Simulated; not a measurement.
# PbVF3, r2SCAN +U: a self-consistent calculation at fixed positions

Program: an electronic-structure code (development build), plane waves with its own PAW datasets. The cell is a known structure type with other elements put in, at an estimated volume. It was generated, and needn't be a real material.

## Input

Lengths are in Å, energies in eV and positions fractional. Keys for the starting density, mixing and convergence are left out.

```yaml
crystal:
  lattice:
    - [4.003085, 0.0, 0.0]
    - [0.0, 4.003085, 0.0]
    - [0.0, 0.0, 4.92168]
  atoms:
    - { symbol: Pb, position: [0.0, 0.0, 0.0] }
    - { symbol: V, position: [0.5, 0.5, 0.5668] }
    - { symbol: F, position: [0.5, 0.5, 0.2102] }
    - { symbol: F, position: [0.5, 0.0, 0.6889] }
    - { symbol: F, position: [0.0, 0.5, 0.6889] }
kpoints:
  mp_grid: { grid: [5, 5, 4], shift: [0.0, 0.0, 0.5] }
magnetization:
  spin_polarized: false
scf:
  occupations: { method: fermi_dirac }
  lower_state_search: "off"
hamiltonian:
  pseudopotentials: { kind: paw }
  xc: r2scan
  hubbard: { projectors: atomic, sites: [{ species: V, l: d, u_eff: 3.77 }] }
basis:
  ecutwfc: 500
```

## Result

- Free energy: -17263.3482 eV per cell, -3452.6696 eV per atom (its zero depends on the PAW datasets)
- Energy extrapolated to zero smearing: -17263.2526 eV per cell
- Valence electrons: 48
- k-points at the start of the run: 12
- Spin: not polarised

Electrons near each atom are the smooth valence density's integral over a sphere (radii in Å: Pb 1.40, V 1.40, F 0.96). The spheres may overlap, only waves up to 11 Å⁻¹ are summed, and the values aren't ionic charges.

| Atom | Electrons |
|---|---|
| Pb 1 | 11.86 |
| V 2 | 12.60 |
| F 3 | 6.78 |
| F 4 | 6.77 |
| F 5 | 6.77 |

Eigenvalues of the Hubbard occupation matrices (for one spin):

- V 2 3d: 0.18 0.26 0.30 0.30 0.99

Long-wave Fourier components of the smooth valence density, as its integral over the cell times exp(-iG·r), in electrons:

| h k l | d, Å | Re | Im |
|---|---|---|---|
| 0 0 1 | 4.922 | -2.29 | 9.91 |
| 0 1 0 | 4.003 | -6.32 | 0.00 |
| 1 0 0 | 4.003 | -6.32 | 0.00 |
| 0 1 1 | 3.106 | 14.1 | 1.95 |
| 0 1 -1 | 3.106 | 14.1 | -1.95 |
| 1 0 1 | 3.106 | 14.1 | 1.95 |
| 1 0 -1 | 3.106 | 14.1 | -1.95 |
| 1 1 0 | 2.831 | 9.59 | 0.00 |
| 1 -1 0 | 2.831 | 9.59 | 0.00 |
| 0 0 2 | 2.461 | -0.35 | -14.6 |
| 1 1 1 | 2.454 | 4.17 | -10.8 |
| 1 1 -1 | 2.454 | 4.17 | 10.8 |
| 1 -1 1 | 2.454 | 4.17 | -10.8 |
| 1 -1 -1 | 2.454 | 4.17 | 10.8 |

A later search on this cell and these settings reached a state 52 meV per atom lower, so the state above isn't the ground state.
